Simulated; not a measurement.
# NOH2Li2, r2SCAN: a self-consistent calculation at fixed positions

Program: an electronic-structure code (development build), plane waves with its own PAW datasets. The cell is a crystal's, with a point defect. It was generated, and needn't be a real material.

## Input

Lengths are in Å, energies in eV and positions fractional. Keys for the starting density, mixing and convergence are left out.

```yaml
crystal:
  lattice:
    - [3.634749, 0.013412, 0.002676]
    - [0.013412, 3.580781, -0.023939]
    - [0.00327, -0.029259, 4.374825]
  atoms:
    - { symbol: "N", position: [0.017488, 0.526972, 0.219815] }
    - { symbol: O, position: [0.517016, 0.009484, 0.804365] }
    - { symbol: H, position: [0.998495, 0.495745, 0.411238] }
    - { symbol: H, position: [0.468647, 0.020911, 0.576367] }
    - { symbol: Li, position: [0.000747, 0.013535, 0.012026] }
    - { symbol: Li, position: [0.488483, 0.486506, 0.006887] }
kpoints:
  mp_grid: { grid: [5, 5, 4], shift: [0.0, 0.0, 0.5] }
magnetization:
  spin_polarized: false
scf:
  occupations: { method: fermi_dirac, width: 0.0164 }
  lower_state_search: "off"
hamiltonian:
  pseudopotentials: { kind: paw }
  xc: r2scan
basis:
  ecutwfc: 500
```

## Result

- Free energy: -1395.9997 eV per cell, -232.6666 eV per atom (its zero depends on the PAW datasets)
- Energy extrapolated to zero smearing: -1395.9989 eV per cell
- Valence electrons: 19
- k-points at the start of the run: 50
- Spin: not polarised

Electrons near each atom are the smooth valence density's integral over a sphere (radii in Å: N 1.02, O 0.95, H 0.66, Li 1.40). The spheres may overlap, only waves up to 11 Å⁻¹ are summed, and the values aren't ionic charges.

| Atom | Electrons |
|---|---|
| N 1 | 5.06 |
| O 2 | 5.81 |
| H 3 | 1.35 |
| H 4 | 0.94 |
| Li 5 | 3.48 |
| Li 6 | 3.53 |

Long-wave Fourier components of the smooth valence density, as its integral over the cell times exp(-iG·r), in electrons:

| h k l | d, Å | Re | Im |
|---|---|---|---|
| 0 0 1 | 4.375 | 5.94 | 0.51 |
| 1 0 0 | 3.635 | -0.98 | -0.17 |
| 0 1 0 | 3.580 | 1.05 | -0.05 |
| 1 0 1 | 2.798 | -1.64 | -7.92 |
| 1 0 -1 | 2.793 | -0.08 | 7.89 |
| 0 1 -1 | 2.789 | 0.05 | -7.98 |
| 0 1 1 | 2.753 | 1.64 | 7.43 |
| 1 1 0 | 2.560 | -4.30 | 1.57 |
| 1 -1 0 | 2.541 | -4.37 | 0.00 |
| 1 1 -1 | 2.218 | 2.12 | 1.48 |
| 1 -1 1 | 2.208 | 2.01 | -0.76 |
| 1 1 1 | 2.201 | 2.36 | -0.56 |
| 1 -1 -1 | 2.187 | 2.42 | 1.17 |
| 0 0 2 | 2.187 | -1.31 | 0.98 |

This state isn't known to be the ground state.
